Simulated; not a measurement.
# I2Tm2O2, a composed functional: a self-consistent calculation at fixed positions

Program: an electronic-structure code (development build), plane waves with its own PAW datasets. The cell matches entry 2310429 of the Crystallography Open Database, at 1.032 times its volume per atom.

## Input

Lengths are in Å, energies in eV and positions fractional. Keys for the starting density, mixing and convergence are left out.

```yaml
crystal:
  lattice:
    - [3.928723, 0.0, 0.0]
    - [0.0, 3.928723, 0.0]
    - [0.0, 0.0, 9.264388]
  atoms:
    - { symbol: I, position: [0.0, 0.5, 0.68] }
    - { symbol: I, position: [0.5, 0.0, 0.32] }
    - { symbol: Tm, position: [0.0, 0.5, 0.125] }
    - { symbol: Tm, position: [0.5, 0.0, 0.875] }
    - { symbol: O, position: [0.0, 0.0, 0.0] }
    - { symbol: O, position: [0.5, 0.5, 0.0] }
kpoints:
  mp_grid: { grid: [5, 5, 2], shift: [0.0, 0.0, 0.0] }
magnetization:
  spin_polarized: false
scf:
  occupations: { method: fermi_dirac }
  lower_state_search: "off"
hamiltonian:
  pseudopotentials: { kind: paw }
  xc: { exchange: b88, correlation: pbe }
total_charge: 1
basis:
  ecutwfc: 420
```

## Result

- Free energy: -42112.8913 eV per cell, -7018.8152 eV per atom (its zero depends on the PAW datasets)
- Energy extrapolated to zero smearing: -42112.4486 eV per cell
- Valence electrons: 91
- k-points at the start of the run: 12
- Spin: not polarised

Electrons near each atom are the smooth valence density's integral over a sphere (radii in Å: I 1.40, Tm 1.40, O 0.95). The spheres may overlap, only waves up to 11 Å⁻¹ are summed, and the values aren't ionic charges.

| Atom | Electrons |
|---|---|
| I 1 | 14.94 |
| I 2 | 14.94 |
| Tm 3 | 20.78 |
| Tm 4 | 20.78 |
| O 5 | 5.62 |
| O 6 | 5.62 |

Long-wave Fourier components of the smooth valence density, as its integral over the cell times exp(-iG·r), in electrons:

| h k l | d, Å | Re | Im |
|---|---|---|---|
| 0 0 1 | 9.264 | 28.9 | 0.00 |
| 0 0 2 | 4.632 | -6.05 | 0.00 |
| 0 1 1 | 3.617 | 0.00 | 3.23 |
| 0 1 -1 | 3.617 | 0.00 | -3.23 |
| 1 0 1 | 3.617 | 0.00 | -3.23 |
| 1 0 -1 | 3.617 | 0.00 | 3.23 |
| 0 0 3 | 3.088 | 6.51 | 0.00 |
| 0 1 2 | 2.996 | 0.00 | 46.8 |
| 0 1 -2 | 2.996 | 0.00 | -46.8 |
| 1 0 2 | 2.996 | 0.00 | -46.8 |
| 1 0 -2 | 2.996 | 0.00 | 46.8 |
| 1 1 0 | 2.778 | -40.1 | 0.00 |
| 1 -1 0 | 2.778 | -40.1 | 0.00 |
| 1 1 1 | 2.661 | -4.65 | 0.00 |

This state isn't known to be the ground state.
